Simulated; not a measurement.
# In2Co3Hf, a composed functional: a self-consistent calculation at fixed positions

Program: an electronic-structure code (development build), plane waves with its own PAW datasets. The cell is a known structure type with other elements put in, then strained and with its atoms displaced. It was generated, and needn't be a real material.

## Input

Lengths are in Å, energies in eV and positions fractional. Keys for the starting density, mixing and convergence are left out.

```yaml
crystal:
  lattice:
    - [2.862945, 5.005846, -0.034334]
    - [-2.905908, 5.030651, -0.045233]
    - [0.006836, -0.028816, 3.618992]
  atoms:
    - { symbol: In, position: [0.329192, 0.321259, 0.004594] }
    - { symbol: In, position: [0.669164, 0.660154, 0.998676] }
    - { symbol: Co, position: [0.511787, 0.487272, 0.494369] }
    - { symbol: Co, position: [0.51672, 0.985823, 0.481123] }
    - { symbol: Co, position: [0.996923, 0.511492, 0.509441] }
    - { symbol: Hf, position: [0.997853, 0.010086, 0.025842] }
kpoints:
  mp_grid: { grid: [2, 2, 3], shift: [0, 0, 0] }
magnetization:
  spin_polarized: false
scf:
  occupations: { method: cold, width: 0.0223 }
hamiltonian:
  pseudopotentials: { kind: paw }
  xc: { exchange: pbe, correlation: pbe, exx: { coeff: 0.15 } }
basis:
  ecutwfc: 420
```

## Result

The hybrid ran on the mesh above. Its free energy and density were then corrected to a 4×4×5 mesh, by adding the change that a PBE run showed between the two meshes.

- Free energy: -42290.2693 eV per cell, -7048.3782 eV per atom (its zero depends on the PAW datasets)
- Valence electrons: 103
- k-points at the start of the run: 8
- Spin: not polarised

Electrons near each atom are the smooth valence density's integral over a sphere (radii in Å: In 1.40, Co 1.39, Hf 1.40). The spheres may overlap, only waves up to 11 Å⁻¹ are summed, and the values aren't ionic charges.

| Atom | Electrons |
|---|---|
| In 1 | 11.91 |
| In 2 | 11.98 |
| Co 3 | 16.69 |
| Co 4 | 16.77 |
| Co 5 | 16.78 |
| Hf 6 | 23.40 |

Long-wave Fourier components of the smooth valence density, as its integral over the cell times exp(-iG·r), in electrons:

| h k l | d, Å | Re | Im |
|---|---|---|---|
| 0 1 0 | 5.020 | -3.38 | -0.75 |
| 1 1 0 | 5.018 | -4.39 | -0.66 |
| 1 0 0 | 4.983 | -3.22 | 3.27 |
| 0 0 1 | 3.619 | -4.90 | -4.61 |
| 1 1 -1 | 2.957 | 21.2 | 0.09 |
| 0 1 -1 | 2.951 | 22.5 | 1.99 |
| 1 0 -1 | 2.935 | 21.9 | -2.29 |
| 1 0 1 | 2.921 | 21.8 | -2.27 |
| 0 1 1 | 2.920 | 21.6 | -6.94 |
| 1 1 1 | 2.913 | 21.2 | -4.59 |
| 1 2 0 | 2.905 | 18.8 | -3.64 |
| 1 -1 0 | 2.884 | 19.0 | -0.12 |
| 2 1 0 | 2.883 | 18.7 | 0.18 |
| 0 2 0 | 2.510 | 41.9 | -0.50 |

This state isn't known to be the ground state.
